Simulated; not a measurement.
# Re2O6PbNdPd2, PBE: a self-consistent calculation at fixed positions

Program: an electronic-structure code (development build), plane waves with its own PAW datasets. The cell is a stack of two films. It was generated, and needn't be a real material.

## Input

Lengths are in Å, energies in eV and positions fractional. Keys for the starting density, mixing and convergence are left out.

```yaml
crystal:
  lattice:
    - [4.973424, -0.085877, -0.049479]
    - [2.561083, -4.224782, -0.035224]
    - [-0.092571, 0.022651, 9.198309]
  atoms:
    - { symbol: Re, position: [0.556512, 0.180832, 0.176524] }
    - { symbol: Re, position: [0.884767, 0.523231, 0.435171] }
    - { symbol: O, position: [0.915181, 0.151425, 0.078963] }
    - { symbol: O, position: [0.226534, 0.168218, 0.309044] }
    - { symbol: O, position: [0.569843, 0.825739, 0.05258] }
    - { symbol: O, position: [0.592049, 0.501949, 0.309117] }
    - { symbol: O, position: [0.273135, 0.479602, 0.071819] }
    - { symbol: O, position: [0.88911, 0.850558, 0.307459] }
    - { symbol: Pb, position: [0.848037, 0.441411, 0.821052] }
    - { symbol: Nd, position: [0.180368, 0.770956, 0.597253] }
    - { symbol: Pd, position: [0.18394, 0.776634, 0.937578] }
    - { symbol: Pd, position: [0.553895, 0.064697, 0.698057] }
kpoints:
  mp_grid: { grid: [4, 4, 2], shift: [0.0, 0.5, 0.5] }
magnetization:
  spin_polarized: false
scf:
  occupations: { method: fermi_dirac }
  lower_state_search: "off"
hamiltonian:
  pseudopotentials: { kind: paw }
  xc: pbe
basis:
  ecutwfc: 420
```

## Result

- Free energy: -58313.7396 eV per cell, -4859.4783 eV per atom (its zero depends on the PAW datasets)
- Energy extrapolated to zero smearing: -58313.3685 eV per cell
- Valence electrons: 130
- k-points at the start of the run: 16
- Spin: not polarised

Electrons near each atom are the smooth valence density's integral over a sphere (radii in Å: Re 1.40, O 0.95, Pb 1.40, Nd 1.40, Pd 1.40). The spheres may overlap, only waves up to 11 Å⁻¹ are summed, and the values aren't ionic charges.

| Atom | Electrons |
|---|---|
| Re 1 | 14.50 |
| Re 2 | 13.71 |
| O 3 | 5.59 |
| O 4 | 5.56 |
| O 5 | 5.50 |
| O 6 | 5.65 |
| O 7 | 5.95 |
| O 8 | 5.64 |
| Pb 9 | 11.94 |
| Nd 10 | 11.61 |
| Pd 11 | 17.63 |
| Pd 12 | 17.18 |

Long-wave Fourier components of the smooth valence density, as its integral over the cell times exp(-iG·r), in electrons:

| h k l | d, Å | Re | Im |
|---|---|---|---|
| 0 0 1 | 9.197 | 8.52 | 0.20 |
| 0 0 2 | 4.598 | -5.00 | -1.70 |
| 1 1 0 | 4.340 | 0.21 | 10.2 |
| 1 0 0 | 4.208 | -0.65 | 3.10 |
| 0 1 0 | 4.180 | 2.14 | 5.37 |
| 1 1 -1 | 3.955 | 13.1 | 2.32 |
| 1 1 1 | 3.895 | 18.3 | 4.99 |
| 1 0 -1 | 3.848 | -8.13 | -9.89 |
| 0 1 -1 | 3.812 | 14.8 | -4.72 |
| 1 0 1 | 3.806 | 0.62 | -7.06 |
| 0 1 1 | 3.799 | -5.61 | 6.06 |
| 1 1 -2 | 3.188 | -8.08 | -6.99 |
| 1 0 -2 | 3.127 | 20.9 | -37.2 |
| 1 1 2 | 3.126 | 34.9 | -6.79 |

This state isn't known to be the ground state.
